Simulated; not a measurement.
# Ni2TbSb2, PBEsol with spin-orbit coupling: a self-consistent calculation at fixed positions

Program: an electronic-structure code (development build), plane waves with its own PAW datasets. The cell is a known structure type with other elements put in, then strained and with its atoms displaced. It was generated, and needn't be a real material.

## Input

Lengths are in Å, energies in eV and positions fractional. Keys for the starting density, mixing and convergence are left out.

```yaml
crystal:
  lattice:
    - [0.00961, 4.15219, 0.017644]
    - [4.150049, 0.00961, -0.008984]
    - [2.090697, 2.059556, -5.029956]
  atoms:
    - { symbol: Ni, position: [0.785175, 0.167441, 0.524203], spin: 2, spin_axis: [0.35901, 0.35366, -0.86373] }
    - { symbol: Ni, position: [0.305246, 0.774183, 0.511095], spin: 2, spin_axis: [0.35901, 0.35366, -0.86373] }
    - { symbol: Tb, position: [0.953728, 0.968187, 0.991925], spin: 6, spin_axis: [0.35901, 0.35366, -0.86373] }
    - { symbol: Sb, position: [0.436425, 0.363904, 0.275462] }
    - { symbol: Sb, position: [0.578761, 0.588346, 0.812627] }
kpoints:
  mp_grid: { grid: [5, 5, 4], shift: [0.5, 0.5, 0.5] }
magnetization:
  noncollinear: true
  spin_orbit: true
scf:
  occupations: { method: fermi_dirac }
hamiltonian:
  pseudopotentials: { kind: paw_fr }
  xc: pbesol
basis:
  ecutwfc: 420
```

## Result

- Free energy: -34279.8302 eV per cell, -6855.9660 eV per atom (its zero depends on the PAW datasets)
- Energy extrapolated to zero smearing: -34279.7030 eV per cell
- Valence electrons: 85
- k-points at the start of the run: 100
- Spin: spinor wavefunctions
- Total spin moment of the cell: about (0.5, 0.1, -5.7) μB

Electrons near each atom are the smooth valence density's integral over a sphere (radii in Å: Ni 1.38, Tb 1.40, Sb 1.40). The spheres may overlap, only waves up to 11 Å⁻¹ are summed, and the values aren't ionic charges. The spin moments are the program's own, under a smooth weight round each atom that overlaps its neighbours', so an atom can show some of a neighbour's spin and they needn't add up to the total.

| Atom | Electrons | Spin moment (x, y, z), μB |
|---|---|---|
| Ni 1 | 18.02 | 0.00, 0.00, -0.01 |
| Ni 2 | 18.08 | 0.00, 0.00, -0.01 |
| Tb 3 | 16.92 | 0.46, 0.09, -5.50 |
| Sb 4 | 13.83 | 0.00, 0.00, 0.01 |
| Sb 5 | 13.73 | 0.00, 0.00, 0.01 |

Long-wave Fourier components of the smooth valence density, as its integral over the cell times exp(-iG·r), in electrons:

| h k l | d, Å | Re | Im |
|---|---|---|---|
| 0 0 1 | 5.034 | -14.0 | 3.61 |
| 1 0 0 | 3.850 | -7.90 | 5.43 |
| 0 1 1 | 3.843 | -11.0 | 4.71 |
| 0 1 0 | 3.831 | 7.18 | 2.14 |
| 1 0 1 | 3.827 | 2.70 | 7.95 |
| 1 1 1 | 2.942 | 1.33 | 8.33 |
| 1 -1 0 | 2.928 | 4.54 | 9.48 |
| 1 0 -1 | 2.621 | 17.5 | 3.14 |
| 0 1 2 | 2.615 | 24.6 | -0.83 |
| 0 1 -1 | 2.604 | 9.01 | 2.39 |
| 1 0 2 | 2.599 | 19.8 | -3.18 |
| 1 1 0 | 2.543 | 37.8 | 3.01 |
| 1 -1 -1 | 2.541 | 38.3 | -7.63 |
| 1 1 2 | 2.537 | 28.1 | -0.73 |

This state isn't known to be the ground state. An open f shell has many self-consistent states, and a run often ends in a higher one.
